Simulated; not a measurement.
# Be4Nb2Na2, r2SCAN with spin-orbit coupling: a self-consistent calculation at fixed positions

Program: an electronic-structure code (development build), plane waves with its own PAW datasets. The cell is a known structure type with other elements put in, at an estimated volume. It was generated, and needn't be a real material.

## Input

Lengths are in Å, energies in eV and positions fractional. Keys for the starting density, mixing and convergence are left out.

```yaml
crystal:
  lattice:
    - [1.486195, 2.574165, 0.0]
    - [-1.486195, 2.574165, 0.0]
    - [0.0, 0.0, 12.822078]
  atoms:
    - { symbol: Be, position: [0.3333, 0.3334, 0.142] }
    - { symbol: Be, position: [0.6666, 0.6667, 0.642] }
    - { symbol: Be, position: [0.3333, 0.3334, 0.358] }
    - { symbol: Be, position: [0.6667, 0.6667, 0.858] }
    - { symbol: Nb, position: [0.0, 0.0, 0.25], spin: 1, spin_axis: [0.0, 0.0, 1.0] }
    - { symbol: Nb, position: [0.0, 0.0, 0.75], spin: -1, spin_axis: [0.0, 0.0, 1.0] }
    - { symbol: Na, position: [0.0, 0.0, 0.0] }
    - { symbol: Na, position: [0.0, 0.0, 0.5] }
kpoints:
  mp_grid: { grid: [7, 7, 2], shift: [0.0, 0.0, 0.5] }
magnetization:
  noncollinear: true
  spin_orbit: true
scf:
  occupations: { method: cold, width: 0.1664 }
hamiltonian:
  pseudopotentials: { kind: paw_fr }
  xc: r2scan
basis:
  ecutwfc: 500
```

## Result

- Free energy: -12454.9682 eV per cell, -1556.8710 eV per atom (its zero depends on the PAW datasets)
- Energy extrapolated to zero smearing: -12454.9713 eV per cell
- Valence electrons: 52
- k-points at the start of the run: 56
- Spin: spinor wavefunctions, with every site's spin moment under 0.01 μB

Electrons near each atom are the smooth valence density's integral over a sphere (radii in Å: Be 1.31, Nb 1.40, Na 1.40). The spheres may overlap, only waves up to 11 Å⁻¹ are summed, and the values aren't ionic charges.

| Atom | Electrons |
|---|---|
| Be 1 | 2.46 |
| Be 2 | 2.46 |
| Be 3 | 2.46 |
| Be 4 | 2.46 |
| Nb 5 | 12.04 |
| Nb 6 | 12.04 |
| Na 7 | 8.71 |
| Na 8 | 8.71 |

Long-wave Fourier components of the smooth valence density, as its integral over the cell times exp(-iG·r), in electrons:

| h k l | d, Å | Re | Im |
|---|---|---|---|
| 0 0 2 | 6.411 | -7.34 | 0.00 |
| 0 0 4 | 3.205 | 25.7 | 0.00 |
| 0 1 0 | 2.574 | 23.0 | 0.00 |
| 1 1 0 | 2.574 | 23.0 | 0.00 |
| 1 0 0 | 2.574 | 23.0 | 0.00 |
| 0 1 1 | 2.524 | -0.85 | 0.00 |
| 0 1 -1 | 2.524 | 0.85 | 0.00 |
| 1 1 1 | 2.524 | 0.85 | 0.00 |
| 1 1 -1 | 2.524 | -0.85 | 0.00 |
| 1 0 1 | 2.524 | -0.85 | 0.00 |
| 1 0 -1 | 2.524 | 0.85 | 0.00 |
| 0 1 2 | 2.389 | 2.12 | 0.00 |
| 0 1 -2 | 2.389 | 2.12 | 0.00 |
| 1 1 2 | 2.389 | 2.12 | 0.00 |

This state isn't known to be the ground state.
